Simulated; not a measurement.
# Si2Al2YScCo3B2, r2SCAN: a self-consistent calculation at fixed positions

Program: an electronic-structure code (development build), plane waves with its own PAW datasets. The cell is a stack of two films. It was generated, and needn't be a real material.

## Input

Lengths are in Å, energies in eV and positions fractional. Keys for the starting density, mixing and convergence are left out.

```yaml
crystal:
  lattice:
    - [3.497626, 0.006107, 0.020276]
    - [-1.030159, -4.18761, -0.038732]
    - [0.065293, 0.088895, 11.283649]
  atoms:
    - { symbol: Si, position: [0.334729, 0.717533, 0.20526], spin: 0.0 }
    - { symbol: Si, position: [0.056706, 0.0402, 0.502044], spin: 0.0 }
    - { symbol: Al, position: [0.40956, 0.726572, 0.455894], spin: 0.0 }
    - { symbol: Al, position: [0.006883, 0.066054, 0.275308], spin: 0.0 }
    - { symbol: "Y", position: [0.696693, 0.358617, 0.09193], spin: 0.0 }
    - { symbol: Sc, position: [0.507076, 0.625582, 0.652201], spin: 0.0 }
    - { symbol: Co, position: [0.989969, 0.346283, 0.844851], spin: 3.0 }
    - { symbol: Co, position: [0.048066, 0.849793, 0.847338], spin: 3.0 }
    - { symbol: Co, position: [0.008158, 0.151356, 0.671073], spin: 3.0 }
    - { symbol: B, position: [0.518181, 0.148871, 0.792729], spin: 0.0 }
    - { symbol: B, position: [0.453699, 0.614883, 0.894454], spin: 0.0 }
kpoints:
  mp_grid: { grid: [5, 4, 2], shift: [0.5, 0.0, 0.5] }
magnetization:
  spin_polarized: true
scf:
  occupations: { method: fermi_dirac }
hamiltonian:
  pseudopotentials: { kind: paw }
  xc: r2scan
basis:
  ecutwfc: 500
```

## Result

- Free energy: -24061.7126 eV per cell, -2187.4284 eV per atom (its zero depends on the PAW datasets)
- Energy extrapolated to zero smearing: -24061.6209 eV per cell
- Valence electrons: 93
- k-points at the start of the run: 20
- Spin: collinear
- Total spin moment of the cell: about 2.6 μB

Electrons near each atom are the smooth valence density's integral over a sphere (radii in Å: Si 1.40, Al 1.40, Y 1.40, Sc 1.40, Co 1.39, B 1.15). The spheres may overlap, only waves up to 11 Å⁻¹ are summed, and the values aren't ionic charges. The spin moments are the program's own, from other spheres that don't overlap.

| Atom | Electrons | Spin moment, μB |
|---|---|---|
| Si 1 | 3.66 | 0.00 |
| Si 2 | 4.17 | 0.00 |
| Al 3 | 2.55 | 0.01 |
| Al 4 | 2.32 | 0.00 |
| Y 5 | 9.02 | 0.01 |
| Sc 6 | 9.85 | -0.06 |
| Co 7 | 18.06 | 0.96 |
| Co 8 | 17.48 | 1.22 |
| Co 9 | 17.60 | 0.42 |
| B 10 | 3.23 | -0.01 |
| B 11 | 2.91 | -0.01 |

Long-wave Fourier components of the smooth valence density, as its integral over the cell times exp(-iG·r), in electrons:

| h k l | d, Å | Re | Im |
|---|---|---|---|
| 0 0 1 | 11.282 | 10.9 | 42.5 |
| 0 0 2 | 5.641 | -20.3 | 3.03 |
| 0 1 0 | 4.185 | 0.86 | -9.72 |
| 0 1 -1 | 3.944 | -12.7 | -6.39 |
| 0 1 1 | 3.904 | -1.55 | 3.50 |
| 0 0 3 | 3.761 | -12.6 | 3.00 |
| 1 0 0 | 3.395 | 28.2 | -0.48 |
| 0 1 -2 | 3.387 | 4.40 | 2.11 |
| 0 1 2 | 3.336 | -12.6 | 5.02 |
| 1 0 1 | 3.258 | 12.6 | 29.1 |
| 1 0 -1 | 3.244 | 3.31 | -22.9 |
| 1 -1 0 | 3.015 | 6.27 | 9.12 |
| 1 -1 1 | 2.926 | -23.2 | -2.62 |
| 1 0 2 | 2.918 | -5.85 | 21.0 |

This state isn't known to be the ground state.
